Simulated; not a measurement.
# Li3Br3, r2SCAN: a self-consistent calculation at fixed positions

Program: an electronic-structure code (development build), plane waves with its own PAW datasets. The cell is a slab in vacuum. It was generated, and needn't be a real material.

## Input

Lengths are in Å, energies in eV and positions fractional. Keys for the starting density, mixing and convergence are left out.

```yaml
crystal:
  lattice:
    - [3.901965, 0.0, 0.0]
    - [2.03338, 3.383734, 0.0]
    - [0.0, 0.0, 24.58357583]
  atoms:
    - { symbol: Li, position: [0.177879, 0.286389, 0.41114676] }
    - { symbol: Li, position: [0.505525, 0.613163, 0.53417802] }
    - { symbol: Li, position: [0.766402, 0.951731, 0.6542407] }
    - { symbol: Br, position: [0.558695, 0.527295, 0.3457593] }
    - { symbol: Br, position: [0.844721, 0.940196, 0.4681168] }
    - { symbol: Br, position: [0.221618, 0.260007, 0.60102899] }
kpoints:
  mp_grid: { grid: [5, 5, 1], shift: [0.0, 0.5, 0.0] }
magnetization:
  spin_polarized: false
scf:
  occupations: { method: cold, width: 0.0179 }
  lower_state_search: "off"
hamiltonian:
  pseudopotentials: { kind: paw }
  xc: r2scan
efield:
  axis: 3
  dipole_correction: true
basis:
  ecutwfc: 500
```

## Result

- Free energy: -9001.6076 eV per cell, -1500.2679 eV per atom (its zero depends on the PAW datasets)
- Energy extrapolated to zero smearing: -9001.6076 eV per cell
- Valence electrons: 30
- k-points at the start of the run: 13
- Spin: not polarised

Electrons near each atom are the smooth valence density's integral over a sphere (radii in Å: Li 1.40, Br 1.40). The spheres may overlap, only waves up to 11 Å⁻¹ are summed, and the values aren't ionic charges.

| Atom | Electrons |
|---|---|
| Li 1 | 2.61 |
| Li 2 | 2.48 |
| Li 3 | 2.63 |
| Br 4 | 5.98 |
| Br 5 | 6.15 |
| Br 6 | 6.18 |

Long-wave Fourier components of the smooth valence density, as its integral over the cell times exp(-iG·r), in electrons:

| h k l | d, Å | Re | Im |
|---|---|---|---|
| 0 0 1 | 24.584 | -23.3 | -1.56 |
| 0 0 2 | 12.292 | 8.47 | 1.29 |
| 0 0 3 | 8.194 | 3.67 | 0.45 |
| 0 0 4 | 6.146 | -6.67 | -1.29 |
| 0 0 5 | 4.917 | 2.47 | -0.42 |
| 0 0 6 | 4.097 | 2.46 | 3.38 |
| 0 0 7 | 3.512 | -3.56 | -4.74 |
| 1 1 0 | 3.416 | -0.62 | 1.44 |
| 0 1 0 | 3.384 | -0.46 | -1.71 |
| 1 1 1 | 3.383 | -1.23 | -5.25 |
| 1 1 -1 | 3.383 | 2.85 | 2.25 |
| 0 1 1 | 3.352 | 0.80 | 4.71 |
| 0 1 -1 | 3.352 | -1.44 | -2.19 |
| 1 0 0 | 3.345 | -1.55 | 0.90 |

This state isn't known to be the ground state.
